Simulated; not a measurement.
# AsY, PBE: a self-consistent calculation at fixed positions

Program: an electronic-structure code (development build), plane waves with its own PAW datasets. The cell is a known structure type with other elements put in, at an estimated volume. It was generated, and needn't be a real material.

## Input

Lengths are in Å, energies in eV and positions fractional. Keys for the starting density, mixing and convergence are left out.

```yaml
crystal:
  lattice:
    - [0.0, 2.896313, 2.896313]
    - [2.896313, 0.0, 2.896313]
    - [2.896313, 2.896313, 0.0]
  atoms:
    - { symbol: As, position: [0.0, 0.0, 0.0] }
    - { symbol: "Y", position: [0.5, 0.5, 0.5] }
kpoints:
  mp_grid: { grid: [5, 5, 5], shift: [0.0, 0.0, 0.0] }
magnetization:
  spin_polarized: false
scf:
  occupations: { method: fermi_dirac, width: 0.0237 }
  lower_state_search: "off"
hamiltonian:
  pseudopotentials: { kind: paw }
  xc: pbe
basis:
  ecutwfc: 420
```

## Result

- Free energy: -8707.9248 eV per cell, -4353.9624 eV per atom (its zero depends on the PAW datasets)
- Energy extrapolated to zero smearing: -8707.9240 eV per cell
- Valence electrons: 26
- k-points at the start of the run: 10
- Spin: not polarised

Electrons near each atom are the smooth valence density's integral over a sphere (radii in Å: As 1.40, Y 1.40). The spheres may overlap, only waves up to 11 Å⁻¹ are summed, and the values aren't ionic charges.

| Atom | Electrons |
|---|---|
| As 1 | 14.26 |
| Y 2 | 8.84 |

Long-wave Fourier components of the smooth valence density, as its integral over the cell times exp(-iG·r), in electrons:

| h k l | d, Å | Re | Im |
|---|---|---|---|
| 0 1 0 | 3.344 | 4.98 | 0.00 |
| 1 0 0 | 3.344 | 4.98 | 0.00 |
| 0 0 1 | 3.344 | 4.98 | 0.00 |
| 1 1 1 | 3.344 | 4.98 | 0.00 |
| 0 1 1 | 2.896 | 14.9 | 0.00 |
| 1 0 1 | 2.896 | 14.9 | 0.00 |
| 1 1 0 | 2.896 | 14.9 | 0.00 |
| 0 1 -1 | 2.048 | 10.3 | 0.00 |
| 1 0 -1 | 2.048 | 10.3 | 0.00 |
| 1 1 2 | 2.048 | 10.3 | 0.00 |
| 1 2 1 | 2.048 | 10.3 | 0.00 |
| 1 -1 0 | 2.048 | 10.3 | 0.00 |
| 2 1 1 | 2.048 | 10.3 | 0.00 |
| 0 2 1 | 1.746 | 3.99 | 0.00 |

This state isn't known to be the ground state.
